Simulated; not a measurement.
# Cu4Sr2O6, PBE +U: a self-consistent calculation at fixed positions

Program: an electronic-structure code (development build), plane waves with its own PAW datasets. The cell matches entry 1532418 of the Crystallography Open Database, at 1.048 times its volume per atom.

## Input

Lengths are in Å, energies in eV and positions fractional. Keys for the starting density, mixing and convergence are left out.

```yaml
crystal:
  lattice:
    - [10.78988651, 0.0, 0.0]
    - [0.0, 3.94469734, 0.0]
    - [0.0, 0.0, 3.33101454]
  atoms:
    - { symbol: Cu, position: [0.072, 0.75, 0.72] }
    - { symbol: Cu, position: [0.428, 0.75, 0.72] }
    - { symbol: Cu, position: [0.572, 0.25, 0.28] }
    - { symbol: Cu, position: [0.928, 0.25, 0.28] }
    - { symbol: Sr, position: [0.25, 0.25, 0.245] }
    - { symbol: Sr, position: [0.75, 0.75, 0.755] }
    - { symbol: O, position: [0.064, 0.25, 0.753] }
    - { symbol: O, position: [0.436, 0.25, 0.753] }
    - { symbol: O, position: [0.564, 0.75, 0.247] }
    - { symbol: O, position: [0.936, 0.75, 0.247] }
    - { symbol: O, position: [0.25, 0.75, 0.387] }
    - { symbol: O, position: [0.75, 0.25, 0.613] }
kpoints:
  mp_grid: { grid: [2, 5, 5], shift: [0.0, 0.0, 0.5] }
magnetization:
  spin_polarized: true
scf:
  occupations: { method: cold, width: 0.2023 }
hamiltonian:
  pseudopotentials: { kind: paw }
  xc: pbe
  hubbard:
    projectors: all-electron-ortho-atomic
    sites: [{ species: Cu, l: d, u_eff: 2.52 }]
basis:
  ecutwfc: 420
```

## Result

- Free energy: -36986.9082 eV per cell, -3082.2423 eV per atom (its zero depends on the PAW datasets)
- Energy extrapolated to zero smearing: -36986.9313 eV per cell
- Valence electrons: 132
- k-points at the start of the run: 18
- Spin: collinear
- Total spin moment of the cell: about -3.0 μB

Electrons near each atom are the smooth valence density's integral over a sphere (radii in Å: Cu 1.40, Sr 1.40, O 0.95). The spheres may overlap, only waves up to 11 Å⁻¹ are summed, and the values aren't ionic charges. The spin moments are the program's own, from other spheres that don't overlap.

| Atom | Electrons | Spin moment, μB |
|---|---|---|
| Cu 1 | 18.67 | -0.40 |
| Cu 2 | 18.67 | -0.40 |
| Cu 3 | 18.67 | -0.40 |
| Cu 4 | 18.67 | -0.40 |
| Sr 5 | 8.62 | -0.03 |
| Sr 6 | 8.62 | -0.03 |
| O 7 | 5.63 | -0.16 |
| O 8 | 5.63 | -0.16 |
| O 9 | 5.63 | -0.16 |
| O 10 | 5.63 | -0.16 |
| O 11 | 5.71 | -0.27 |
| O 12 | 5.71 | -0.27 |

Long-wave Fourier components of the smooth valence density, as its integral over the cell times exp(-iG·r), in electrons:

| h k l | d, Å | Re | Im |
|---|---|---|---|
| 2 0 0 | 5.395 | 31.6 | 0.00 |
| 1 1 0 | 3.705 | 18.0 | 0.00 |
| 1 -1 0 | 3.705 | -18.0 | 0.00 |
| 0 0 1 | 3.331 | -17.9 | 0.00 |
| 1 0 1 | 3.183 | 16.5 | 0.00 |
| 1 0 -1 | 3.183 | -16.5 | 0.00 |
| 2 0 1 | 2.834 | -0.03 | 0.00 |
| 2 0 -1 | 2.834 | -0.03 | 0.00 |
| 4 0 0 | 2.697 | 2.88 | 0.00 |
| 3 1 0 | 2.658 | 37.8 | 0.00 |
| 3 -1 0 | 2.658 | -37.8 | 0.00 |
| 0 1 1 | 2.545 | -39.1 | 0.00 |
| 0 1 -1 | 2.545 | 39.1 | 0.00 |
| 1 1 1 | 2.477 | -10.6 | 0.00 |

This state isn't known to be the ground state.
